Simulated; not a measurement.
# Au2Sn2Ca2Na2TeC2, LDA: a self-consistent calculation at fixed positions

Program: an electronic-structure code (development build), plane waves with its own PAW datasets. The cell is a stack of two films. It was generated, and needn't be a real material.

## Input

Lengths are in Å, energies in eV and positions fractional. Keys for the starting density, mixing and convergence are left out.

```yaml
crystal:
  lattice:
    - [4.88627, -0.020501, 0.02453]
    - [-1.990194, -5.004869, -0.070374]
    - [0.053211, 0.124597, 10.648514]
  atoms:
    - { symbol: Au, position: [0.767012, 0.634376, 0.317166] }
    - { symbol: Au, position: [0.569193, 0.24432, 0.100795] }
    - { symbol: Sn, position: [0.984309, 0.079523, 0.198216] }
    - { symbol: Sn, position: [0.162969, 0.430097, 0.390309] }
    - { symbol: Ca, position: [0.460598, 0.022137, 0.395718] }
    - { symbol: Ca, position: [0.280437, 0.663192, 0.111031] }
    - { symbol: Na, position: [0.555173, 0.586898, 0.842326] }
    - { symbol: Na, position: [0.057904, 0.083591, 0.840787] }
    - { symbol: Te, position: [0.055142, 0.580969, 0.643648] }
    - { symbol: C, position: [0.450349, 0.974223, 0.643032] }
    - { symbol: C, position: [0.664707, 0.187353, 0.643045] }
kpoints:
  mp_grid: { grid: [4, 4, 2], shift: [0.5, 0.5, 0.5] }
magnetization:
  spin_polarized: false
scf:
  occupations: { method: fermi_dirac, width: 0.1013 }
  lower_state_search: "off"
hamiltonian:
  pseudopotentials: { kind: paw }
  xc: lda
basis:
  ecutwfc: 420
```

## Result

- Free energy: -51280.2858 eV per cell, -4661.8442 eV per atom (its zero depends on the PAW datasets)
- Energy extrapolated to zero smearing: -51280.2369 eV per cell
- Valence electrons: 128
- k-points at the start of the run: 16
- Spin: not polarised

Electrons near each atom are the smooth valence density's integral over a sphere (radii in Å: Au 1.40, Sn 1.40, Ca 1.40, Na 1.40, Te 1.40, C 1.06). The spheres may overlap, only waves up to 11 Å⁻¹ are summed, and the values aren't ionic charges.

| Atom | Electrons |
|---|---|
| Au 1 | 17.96 |
| Au 2 | 17.85 |
| Sn 3 | 12.51 |
| Sn 4 | 12.50 |
| Ca 5 | 8.53 |
| Ca 6 | 8.50 |
| Na 7 | 8.26 |
| Na 8 | 8.20 |
| Te 9 | 14.14 |
| C 10 | 4.26 |
| C 11 | 4.23 |

Long-wave Fourier components of the smooth valence density, as its integral over the cell times exp(-iG·r), in electrons:

| h k l | d, Å | Re | Im |
|---|---|---|---|
| 0 0 1 | 10.646 | -3.86 | -27.7 |
| 0 0 2 | 5.323 | -20.5 | -4.36 |
| 0 1 0 | 5.012 | -13.2 | -4.83 |
| 0 1 -1 | 4.577 | 16.2 | -10.9 |
| 1 0 0 | 4.548 | 2.37 | 1.92 |
| 0 1 1 | 4.494 | 4.44 | -12.4 |
| 1 -1 0 | 4.223 | -4.18 | -6.07 |
| 1 0 1 | 4.183 | -3.30 | 7.21 |
| 1 0 -1 | 4.181 | -20.8 | 0.04 |
| 1 -1 1 | 3.953 | 9.67 | -9.54 |
| 1 -1 -1 | 3.898 | 17.9 | 3.07 |
| 0 1 -2 | 3.693 | 10.3 | -2.45 |
| 0 1 2 | 3.607 | -9.80 | -13.7 |
| 0 0 3 | 3.549 | 5.33 | -14.0 |

This state isn't known to be the ground state.
